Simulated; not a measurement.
# Rh4Lu2Si4, PBE: a self-consistent calculation at fixed positions

Program: an electronic-structure code (development build), plane waves with its own PAW datasets. The cell is strained, with displaced atoms. It was generated, and needn't be a real material.

## Input

Lengths are in Å, energies in eV and positions fractional. Keys for the starting density, mixing and convergence are left out.

```yaml
crystal:
  lattice:
    - [-0.076517, 7.944523, 0.0636]
    - [4.030968, -0.038259, -0.032243]
    - [2.036134, 1.927768, -4.955503]
  atoms:
    - { symbol: Rh, position: [0.380807, 0.248878, 0.503561] }
    - { symbol: Rh, position: [0.874795, 0.254119, 0.486856] }
    - { symbol: Rh, position: [0.126859, 0.741529, 0.500666] }
    - { symbol: Rh, position: [0.624955, 0.756131, 0.492777] }
    - { symbol: Lu, position: [0.001009, 0.004115, 0.995641] }
    - { symbol: Lu, position: [0.501404, 0.9986, 0.998585] }
    - { symbol: Si, position: [0.183082, 0.36607, 0.27219] }
    - { symbol: Si, position: [0.676309, 0.36208, 0.275374] }
    - { symbol: Si, position: [0.317143, 0.650613, 0.71985] }
    - { symbol: Si, position: [0.818053, 0.639053, 0.730363] }
kpoints:
  mp_grid: { grid: [3, 5, 4], shift: [0.0, 0.0, 0.0] }
magnetization:
  spin_polarized: false
scf:
  occupations: { method: fermi_dirac }
  lower_state_search: "off"
hamiltonian:
  pseudopotentials: { kind: paw }
  xc: pbe
basis:
  ecutwfc: 420
```

## Result

- Free energy: -57629.0303 eV per cell, -5762.9030 eV per atom (its zero depends on the PAW datasets)
- Energy extrapolated to zero smearing: -57628.9577 eV per cell
- Valence electrons: 134
- k-points at the start of the run: 31
- Spin: not polarised

Electrons near each atom are the smooth valence density's integral over a sphere (radii in Å: Rh 1.40, Lu 1.40, Si 1.40). The spheres may overlap, only waves up to 11 Å⁻¹ are summed, and the values aren't ionic charges.

| Atom | Electrons |
|---|---|
| Rh 1 | 16.88 |
| Rh 2 | 16.79 |
| Rh 3 | 16.83 |
| Rh 4 | 16.84 |
| Lu 5 | 22.80 |
| Lu 6 | 22.80 |
| Si 7 | 4.07 |
| Si 8 | 4.32 |
| Si 9 | 4.25 |
| Si 10 | 4.01 |

Long-wave Fourier components of the smooth valence density, as its integral over the cell times exp(-iG·r), in electrons:

| h k l | d, Å | Re | Im |
|---|---|---|---|
| 1 0 0 | 7.413 | -0.66 | 0.29 |
| 1 0 1 | 5.040 | 2.11 | -0.12 |
| 0 0 1 | 4.954 | -15.8 | -0.68 |
| 0 1 1 | 3.754 | 33.8 | 0.48 |
| 0 1 0 | 3.713 | 33.4 | -0.23 |
| 2 0 0 | 3.706 | 34.3 | -0.69 |
| 2 0 1 | 3.667 | 33.2 | 0.10 |
| 1 0 -1 | 3.569 | -0.79 | -0.02 |
| 1 -1 0 | 3.549 | -1.61 | 0.93 |
| 1 1 1 | 3.515 | -0.61 | -1.49 |
| 1 -1 -1 | 3.205 | 0.16 | -0.32 |
| 1 1 0 | 3.129 | -0.56 | 0.10 |
| 2 -1 0 | 2.856 | -4.16 | 0.90 |
| 2 1 1 | 2.802 | -4.09 | -0.25 |

This state isn't known to be the ground state.
